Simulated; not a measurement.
# Tl4S8Cr4, PBE: a self-consistent calculation at fixed positions

Program: an electronic-structure code (development build), plane waves with its own PAW datasets. The cell is a crystal's, with a point defect. It was generated, and needn't be a real material.

## Input

Lengths are in Å, energies in eV and positions fractional. Keys for the starting density, mixing and convergence are left out.

```yaml
crystal:
  lattice:
    - [5.055524, 3.134147, 0.038857]
    - [-3.331323, 6.200698, 0.06063]
    - [-1.666598, 1.105198, 7.428008]
  atoms:
    - { symbol: Tl, position: [0.083713, 0.372078, 0.508442] }
    - { symbol: Tl, position: [0.091139, 0.890167, 0.512778] }
    - { symbol: Tl, position: [0.618505, 0.119965, 0.481878] }
    - { symbol: S, position: [0.586268, 0.63927, 0.515156] }
    - { symbol: S, position: [0.218426, 0.209551, 0.154932] }
    - { symbol: S, position: [0.199331, 0.720492, 0.176857] }
    - { symbol: S, position: [0.663601, 0.476414, 0.171177] }
    - { symbol: S, position: [0.710404, 0.936025, 0.195257] }
    - { symbol: Cr, position: [0.029569, 0.001223, 0.008751] }
    - { symbol: Cr, position: [0.009759, 0.518302, 0.997172] }
    - { symbol: Cr, position: [0.472444, 0.257445, 0.014876] }
    - { symbol: Cr, position: [0.521763, 0.763793, 0.995767] }
    - { symbol: S, position: [0.327952, 0.041268, 0.849087] }
    - { symbol: Tl, position: [0.291475, 0.529536, 0.821643] }
    - { symbol: S, position: [0.770551, 0.276749, 0.833476] }
    - { symbol: S, position: [0.825271, 0.791348, 0.838623] }
kpoints:
  mp_grid: { grid: [3, 3, 3], shift: [0.5, 0.0, 0.5] }
magnetization:
  spin_polarized: false
scf:
  occupations: { method: fermi_dirac }
  lower_state_search: "off"
hamiltonian:
  pseudopotentials: { kind: paw }
  xc: pbe
basis:
  ecutwfc: 420
```

## Result

- Free energy: -66502.6478 eV per cell, -4156.4155 eV per atom (its zero depends on the PAW datasets)
- Energy extrapolated to zero smearing: -66502.3311 eV per cell
- Valence electrons: 156
- k-points at the start of the run: 14
- Spin: not polarised

Electrons near each atom are the smooth valence density's integral over a sphere (radii in Å: Tl 1.40, S 1.32, Cr 1.40). The spheres may overlap, only waves up to 11 Å⁻¹ are summed, and the values aren't ionic charges.

| Atom | Electrons |
|---|---|
| Tl 1 | 11.18 |
| Tl 2 | 11.20 |
| Tl 3 | 11.20 |
| S 4 | 5.00 |
| S 5 | 5.77 |
| S 6 | 5.39 |
| S 7 | 5.37 |
| S 8 | 5.27 |
| Cr 9 | 13.71 |
| Cr 10 | 13.75 |
| Cr 11 | 14.30 |
| Cr 12 | 13.82 |
| S 13 | 5.55 |
| Tl 14 | 11.73 |
| S 15 | 5.29 |
| S 16 | 5.48 |

Long-wave Fourier components of the smooth valence density, as its integral over the cell times exp(-iG·r), in electrons:

| h k l | d, Å | Re | Im |
|---|---|---|---|
| 0 0 1 | 7.418 | 35.1 | 4.43 |
| 0 1 0 | 6.811 | 0.61 | -1.33 |
| 1 0 0 | 5.894 | 2.73 | -10.8 |
| 0 1 1 | 5.772 | -8.82 | -1.55 |
| 1 0 -1 | 4.912 | -12.6 | -6.48 |
| 1 1 0 | 4.668 | -1.56 | 11.4 |
| 0 1 -1 | 4.497 | -4.55 | 11.8 |
| 1 0 1 | 4.365 | -1.33 | -3.82 |
| 1 -1 0 | 4.272 | -0.09 | 2.85 |
| 1 -1 -1 | 4.162 | 14.4 | -1.82 |
| 1 1 1 | 4.087 | -6.77 | 0.23 |
| 1 1 -1 | 3.827 | -0.67 | -2.91 |
| 0 0 2 | 3.709 | 52.5 | 1.64 |
| 0 1 2 | 3.656 | 7.06 | -6.84 |

This state isn't known to be the ground state.
